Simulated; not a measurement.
# BeAg, r2SCAN: a self-consistent calculation at fixed positions

Program: an electronic-structure code (development build), plane waves with its own PAW datasets. The cell is a known structure type with other elements put in, at an estimated volume. It was generated, and needn't be a real material.

## Input

Lengths are in Å, energies in eV and positions fractional. Keys for the starting density, mixing and convergence are left out.

```yaml
crystal:
  lattice:
    - [2.949422, 0.0, 0.0]
    - [0.0, 2.949422, 0.0]
    - [0.0, 0.0, 2.949422]
  atoms:
    - { symbol: Be, position: [0.0, 0.0, 0.0] }
    - { symbol: Ag, position: [0.5, 0.5, 0.5] }
kpoints:
  mp_grid: { grid: [6, 6, 6], shift: [0.5, 0.5, 0.5] }
magnetization:
  spin_polarized: false
scf:
  occupations: { method: fermi_dirac }
  lower_state_search: "off"
hamiltonian:
  pseudopotentials: { kind: paw }
  xc: r2scan
basis:
  ecutwfc: 500
```

## Result

- Free energy: -7696.9665 eV per cell, -3848.4832 eV per atom (its zero depends on the PAW datasets)
- Energy extrapolated to zero smearing: -7696.9611 eV per cell
- Valence electrons: 21
- k-points at the start of the run: 10
- Spin: not polarised

Electrons near each atom are the smooth valence density's integral over a sphere (radii in Å: Be 1.31, Ag 1.40). The spheres may overlap, only waves up to 11 Å⁻¹ are summed, and the values aren't ionic charges.

| Atom | Electrons |
|---|---|
| Be 1 | 1.80 |
| Ag 2 | 18.31 |

Long-wave Fourier components of the smooth valence density, as its integral over the cell times exp(-iG·r), in electrons:

| h k l | d, Å | Re | Im |
|---|---|---|---|
| 0 0 1 | 2.949 | -12.0 | 0.00 |
| 0 1 0 | 2.949 | -12.0 | 0.00 |
| 1 0 0 | 2.949 | -12.0 | 0.00 |
| 0 1 1 | 2.086 | 8.81 | 0.00 |
| 0 1 -1 | 2.086 | 8.81 | 0.00 |
| 1 0 1 | 2.086 | 8.81 | 0.00 |
| 1 0 -1 | 2.086 | 8.81 | 0.00 |
| 1 1 0 | 2.086 | 8.81 | 0.00 |
| 1 -1 0 | 2.086 | 8.81 | 0.00 |
| 1 1 1 | 1.703 | -6.55 | 0.00 |
| 1 1 -1 | 1.703 | -6.55 | 0.00 |
| 1 -1 1 | 1.703 | -6.55 | 0.00 |
| 1 -1 -1 | 1.703 | -6.55 | 0.00 |
| 0 0 2 | 1.475 | 4.79 | 0.00 |

This state isn't known to be the ground state.
